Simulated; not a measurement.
# Sr2MoFeO6, PBE +U: a self-consistent calculation at fixed positions

Program: an electronic-structure code (development build), plane waves with its own PAW datasets. The cell is strained, with displaced atoms. It was generated, and needn't be a real material.

## Input

Lengths are in Å, energies in eV and positions fractional. Keys for the starting density, mixing and convergence are left out.

```yaml
crystal:
  lattice:
    - [-0.087016, 5.451039, -0.130244]
    - [5.613486, -0.087016, -0.031673]
    - [2.785706, 2.774417, -4.032544]
  atoms:
    - { symbol: Sr, position: [0.766384, 0.250215, 0.503786] }
    - { symbol: Sr, position: [0.243697, 0.72456, 0.531134] }
    - { symbol: Mo, position: [0.515116, 0.52789, 0.970587] }
    - { symbol: Fe, position: [0.967305, 0.01206, 0.016584] }
    - { symbol: O, position: [0.25481, 0.254004, 0.500616] }
    - { symbol: O, position: [0.743717, 0.756118, 0.516838] }
    - { symbol: O, position: [0.245775, 0.279793, 0.989039] }
    - { symbol: O, position: [0.214185, 0.719434, 0.026965] }
    - { symbol: O, position: [0.710942, 0.726185, 0.013897] }
    - { symbol: O, position: [0.769319, 0.239601, 0.979361] }
kpoints:
  mp_grid: { grid: [4, 4, 5], shift: [0.0, 0.0, 0.5] }
magnetization:
  spin_polarized: true
scf:
  occupations: { method: fermi_dirac, width: 0.0758 }
hamiltonian:
  pseudopotentials: { kind: paw }
  xc: pbe
  hubbard:
    projectors: all-electron-ortho-atomic
    sites:
      - { species: Fe, l: d, u_eff: 2.4 }
      - { species: Mo, l: d, u_eff: 2.26 }
basis:
  ecutwfc: 420
```

## Result

- Free energy: -19931.7207 eV per cell, -1993.1721 eV per atom (its zero depends on the PAW datasets)
- Energy extrapolated to zero smearing: -19931.7033 eV per cell
- Valence electrons: 86
- k-points at the start of the run: 42
- Spin: collinear
- Total spin moment of the cell: about 4.0 μB

Electrons near each atom are the smooth valence density's integral over a sphere (radii in Å: Sr 1.40, Mo 1.40, Fe 1.40, O 0.95). The spheres may overlap, only waves up to 11 Å⁻¹ are summed, and the values aren't ionic charges. The spin moments are the program's own, from other spheres that don't overlap.

| Atom | Electrons | Spin moment, μB |
|---|---|---|
| Sr 1 | 8.08 | 0.00 |
| Sr 2 | 8.08 | 0.00 |
| Mo 3 | 14.21 | -0.22 |
| Fe 4 | 16.46 | 3.34 |
| O 5 | 5.69 | 0.10 |
| O 6 | 5.85 | 0.04 |
| O 7 | 5.77 | 0.11 |
| O 8 | 5.72 | 0.04 |
| O 9 | 5.90 | 0.06 |
| O 10 | 5.81 | 0.16 |

Long-wave Fourier components of the smooth valence density, as the integral over the cell of the density times exp(-iG·r), in electrons:

| h k l | d, Å | Re | Im |
|---|---|---|---|
| 0 1 1 | 4.601 | 2.10 | -2.26 |
| 1 0 1 | 4.585 | 3.00 | 0.37 |
| 0 1 0 | 4.547 | -0.29 | 0.47 |
| 1 0 0 | 4.386 | 4.18 | 3.35 |
| 1 -1 0 | 3.971 | 19.7 | 8.44 |
| 0 0 1 | 3.948 | 20.0 | 2.04 |
| 1 1 1 | 3.847 | 20.4 | 0.00 |
| 1 -1 1 | 2.837 | 17.1 | 4.20 |
| 1 1 2 | 2.815 | 17.8 | -0.08 |
| 0 2 1 | 2.805 | 17.7 | -6.19 |
| 1 -1 -1 | 2.764 | 16.8 | 4.39 |
| 2 0 1 | 2.722 | 17.1 | -1.51 |
| 1 1 0 | 2.699 | 16.5 | 0.71 |
| 1 0 2 | 2.415 | 3.42 | -1.51 |

This state isn't known to be the ground state.
